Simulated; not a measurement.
# Hg8Ag2Au2, r2SCAN with spin-orbit coupling: a self-consistent calculation at fixed positions

Program: an electronic-structure code (development build), plane waves with its own PAW datasets. The cell is a known structure type with other elements put in, at an estimated volume. It was generated, and needn't be a real material.

## Input

Lengths are in Å, energies in eV and positions fractional. Keys for the starting density, mixing and convergence are left out.

```yaml
crystal:
  lattice:
    - [0.0, 4.092075, 0.0]
    - [3.06729, -2.046037, 5.494047]
    - [10.126932, 2.046037, -5.494047]
  atoms:
    - { symbol: Hg, position: [0.3042, 0.1299, 0.1467] }
    - { symbol: Hg, position: [0.821, 0.3701, 0.3533] }
    - { symbol: Hg, position: [0.6958, 0.8701, 0.8533] }
    - { symbol: Hg, position: [0.179, 0.6299, 0.6467] }
    - { symbol: Hg, position: [0.2339, 0.3246, 0.9112] }
    - { symbol: Hg, position: [0.3205, 0.1754, 0.5888] }
    - { symbol: Hg, position: [0.7661, 0.6754, 0.0888] }
    - { symbol: Hg, position: [0.6795, 0.8246, 0.4112] }
    - { symbol: Ag, position: [0.7415, 0.25, 0.75] }
    - { symbol: Ag, position: [0.2585, 0.75, 0.25] }
    - { symbol: Au, position: [0.0, 0.0, 0.0] }
    - { symbol: Au, position: [0.5, 0.5, 0.5] }
kpoints:
  mp_grid: { grid: [5, 3, 2], shift: [0.5, 0.0, 0.0] }
magnetization:
  noncollinear: true
  spin_orbit: true
scf:
  occupations: { method: fermi_dirac }
hamiltonian:
  pseudopotentials: { kind: paw_fr }
  xc: r2scan
basis:
  ecutwfc: 500
```

## Result

- Free energy: -151881.1693 eV per cell, -12656.7641 eV per atom (its zero depends on the PAW datasets)
- Energy extrapolated to zero smearing: -151881.1124 eV per cell
- Valence electrons: 236
- k-points at the start of the run: 16
- Spin: spinor wavefunctions, with every site's spin moment under 0.01 μB

Electrons near each atom are the smooth valence density's integral over a sphere (radii in Å: Hg 1.40, Ag 1.40, Au 1.40). The spheres may overlap, only waves up to 11 Å⁻¹ are summed, and the values aren't ionic charges.

| Atom | Electrons |
|---|---|
| Hg 1 | 18.80 |
| Hg 2 | 18.80 |
| Hg 3 | 18.80 |
| Hg 4 | 18.80 |
| Hg 5 | 18.85 |
| Hg 6 | 18.85 |
| Hg 7 | 18.85 |
| Hg 8 | 18.85 |
| Ag 9 | 18.09 |
| Ag 10 | 18.09 |
| Au 11 | 18.89 |
| Au 12 | 18.89 |

Long-wave Fourier components of the smooth valence density, as its integral over the cell times exp(-iG·r), in electrons:

| h k l | d, Å | Re | Im |
|---|---|---|---|
| 0 0 2 | 5.760 | 11.1 | 0.00 |
| 0 1 1 | 5.550 | 60.6 | 0.00 |
| 0 1 -1 | 5.494 | 8.87 | 0.00 |
| 1 0 1 | 3.840 | 27.1 | 0.00 |
| 1 -1 0 | 3.840 | 27.1 | 0.00 |
| 1 0 0 | 3.835 | -8.39 | 0.00 |
| 1 -1 1 | 3.835 | 8.38 | 0.00 |
| 1 0 2 | 3.477 | -50.4 | 0.00 |
| 1 -1 -1 | 3.477 | 50.4 | 0.00 |
| 1 0 -1 | 3.466 | 26.5 | 0.00 |
| 1 -1 2 | 3.466 | 26.5 | 0.00 |
| 0 1 -3 | 3.260 | -12.6 | 0.00 |
| 0 2 0 | 3.146 | -35.5 | 0.00 |
| 1 0 3 | 2.979 | 111 | 0.00 |

This state isn't known to be the ground state.
